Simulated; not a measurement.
# Pt4Hg2Se6, r2SCAN: a self-consistent calculation at fixed positions

Program: an electronic-structure code (development build), plane waves with its own PAW datasets. The cell is strained, with displaced atoms. It was generated, and needn't be a real material.

## Input

Lengths are in Å, energies in eV and positions fractional. Keys for the starting density, mixing and convergence are left out.

```yaml
crystal:
  lattice:
    - [7.327551, -0.165132, -0.00564]
    - [-0.165132, 7.263627, 0.102826]
    - [-0.004065, 0.074107, 5.238816]
  atoms:
    - { symbol: Pt, position: [0.010128, 0.006211, 0.008611] }
    - { symbol: Pt, position: [0.479317, 0.998935, 0.968196] }
    - { symbol: Pt, position: [0.993583, 0.509742, 0.008688] }
    - { symbol: Pt, position: [0.517869, 0.516286, 0.010018] }
    - { symbol: Hg, position: [0.333319, 0.636752, 0.395072] }
    - { symbol: Hg, position: [0.691443, 0.347238, 0.620427] }
    - { symbol: Se, position: [0.831491, 0.194401, 0.245722] }
    - { symbol: Se, position: [0.815195, 0.656065, 0.234912] }
    - { symbol: Se, position: [0.361736, 0.199148, 0.24439] }
    - { symbol: Se, position: [0.17296, 0.809433, 0.787944] }
    - { symbol: Se, position: [0.658858, 0.836344, 0.729152] }
    - { symbol: Se, position: [0.18325, 0.346117, 0.708363] }
kpoints:
  mp_grid: { grid: [3, 3, 4], shift: [0.0, 0.0, 0.0] }
magnetization:
  spin_polarized: false
scf:
  occupations: { method: fermi_dirac }
  lower_state_search: "off"
hamiltonian:
  pseudopotentials: { kind: paw }
  xc: r2scan
basis:
  ecutwfc: 500
```

## Result

- Free energy: -110667.7089 eV per cell, -9222.3091 eV per atom (its zero depends on the PAW datasets)
- Energy extrapolated to zero smearing: -110667.5885 eV per cell
- Valence electrons: 208
- k-points at the start of the run: 19
- Spin: not polarised

Electrons near each atom are the smooth valence density's integral over a sphere (radii in Å: Pt 1.40, Hg 1.40, Se 1.40). The spheres may overlap, only waves up to 11 Å⁻¹ are summed, and the values aren't ionic charges.

| Atom | Electrons |
|---|---|
| Pt 1 | 17.04 |
| Pt 2 | 17.13 |
| Pt 3 | 17.21 |
| Pt 4 | 16.78 |
| Hg 5 | 18.55 |
| Hg 6 | 18.57 |
| Se 7 | 15.10 |
| Se 8 | 15.34 |
| Se 9 | 15.03 |
| Se 10 | 15.14 |
| Se 11 | 15.10 |
| Se 12 | 14.90 |

Long-wave Fourier components of the smooth valence density, as the integral over the cell of the density times exp(-iG·r), in electrons:

| h k l | d, Å | Re | Im |
|---|---|---|---|
| 1 0 0 | 7.322 | -7.04 | 1.53 |
| 0 1 0 | 7.256 | -16.1 | -0.42 |
| 1 -1 0 | 5.274 | -4.79 | -1.08 |
| 0 0 1 | 5.237 | 34.4 | 0.76 |
| 1 1 0 | 5.041 | 6.02 | -3.26 |
| 0 1 1 | 4.305 | 6.08 | 12.7 |
| 1 0 -1 | 4.261 | 4.78 | 1.16 |
| 1 0 1 | 4.258 | 19.1 | -1.92 |
| 0 1 -1 | 4.191 | 25.9 | -0.30 |
| 1 -1 -1 | 3.756 | 12.8 | -5.64 |
| 1 -1 1 | 3.678 | -0.03 | -19.8 |
| 1 1 1 | 3.667 | -13.5 | -8.39 |
| 2 0 0 | 3.661 | -4.47 | 3.75 |
| 0 2 0 | 3.628 | 0.82 | -1.56 |

This state isn't known to be the ground state.
